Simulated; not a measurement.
# La3IrNiO10, PBE: a self-consistent calculation at fixed positions

Program: an electronic-structure code (development build), plane waves with its own PAW datasets. The cell is a crystal's, with a point defect. It was generated, and needn't be a real material.

## Input

Lengths are in Å, energies in eV and positions fractional. Keys for the starting density, mixing and convergence are left out.

```yaml
crystal:
  lattice:
    - [3.85949, 3.879829, -0.017365]
    - [3.820843, -3.841435, 0.009325]
    - [2.945543, 0.035721, -6.066652]
  atoms:
    - { symbol: La, position: [0.504078, 0.506065, 0.996994] }
    - { symbol: La, position: [0.241147, 0.752432, 0.497591] }
    - { symbol: La, position: [0.760299, 0.237862, 0.498445] }
    - { symbol: Ir, position: [0.148448, 0.143775, 0.813243] }
    - { symbol: Ni, position: [0.862956, 0.862596, 0.178809] }
    - { symbol: O, position: [0.856296, 0.863629, 0.899852] }
    - { symbol: O, position: [0.137937, 0.135571, 0.104492] }
    - { symbol: O, position: [0.38446, 0.902785, 0.788429] }
    - { symbol: O, position: [0.116734, 0.616232, 0.213752] }
    - { symbol: O, position: [0.627113, 0.096996, 0.209686] }
    - { symbol: O, position: [0.899718, 0.386229, 0.78852] }
    - { symbol: O, position: [0.404905, 0.401163, 0.721612] }
    - { symbol: O, position: [0.599819, 0.598944, 0.283896] }
    - { symbol: O, position: [0.186687, 0.171888, 0.523698] }
    - { symbol: O, position: [0.815559, 0.82606, 0.479978] }
kpoints:
  mp_grid: { grid: [4, 4, 3], shift: [0.5, 0.0, 0.0] }
magnetization:
  spin_polarized: false
scf:
  occupations: { method: fermi_dirac }
  lower_state_search: "off"
hamiltonian:
  pseudopotentials: { kind: paw }
  xc: pbe
basis:
  ecutwfc: 420
```

## Result

- Free energy: -42203.7190 eV per cell, -2813.5813 eV per atom (its zero depends on the PAW datasets)
- Energy extrapolated to zero smearing: -42203.5660 eV per cell
- Valence electrons: 128
- k-points at the start of the run: 24
- Spin: not polarised

Electrons near each atom are the smooth valence density's integral over a sphere (radii in Å: La 1.40, Ir 1.40, Ni 1.38, O 0.95). The spheres may overlap, only waves up to 11 Å⁻¹ are summed, and the values aren't ionic charges.

| Atom | Electrons |
|---|---|
| La 1 | 8.34 |
| La 2 | 8.31 |
| La 3 | 8.32 |
| Ir 4 | 17.47 |
| Ni 5 | 19.08 |
| O 6 | 5.65 |
| O 7 | 5.65 |
| O 8 | 5.75 |
| O 9 | 5.62 |
| O 10 | 5.63 |
| O 11 | 5.71 |
| O 12 | 5.89 |
| O 13 | 5.72 |
| O 14 | 5.78 |
| O 15 | 5.65 |

Long-wave Fourier components of the smooth valence density, as its integral over the cell times exp(-iG·r), in electrons:

| h k l | d, Å | Re | Im |
|---|---|---|---|
| 0 0 1 | 6.064 | 5.48 | -1.68 |
| 1 0 0 | 5.162 | 14.8 | 1.52 |
| 0 1 0 | 5.132 | 16.1 | 1.97 |
| 1 0 1 | 4.793 | 26.1 | -0.95 |
| 0 1 1 | 4.737 | 26.4 | -0.64 |
| 1 -1 0 | 3.860 | 30.8 | 0.80 |
| 1 1 1 | 3.799 | 24.2 | -0.20 |
| 1 1 0 | 3.453 | 2.06 | 3.59 |
| 0 1 -1 | 3.414 | -17.2 | 3.67 |
| 1 0 -1 | 3.412 | -16.7 | 4.12 |
| 1 -1 1 | 3.267 | 17.0 | -2.56 |
| 1 -1 -1 | 3.246 | 14.2 | 2.71 |
| 1 0 2 | 3.102 | 1.19 | -3.33 |
| 0 1 2 | 3.078 | 1.55 | -3.77 |

This state isn't known to be the ground state.
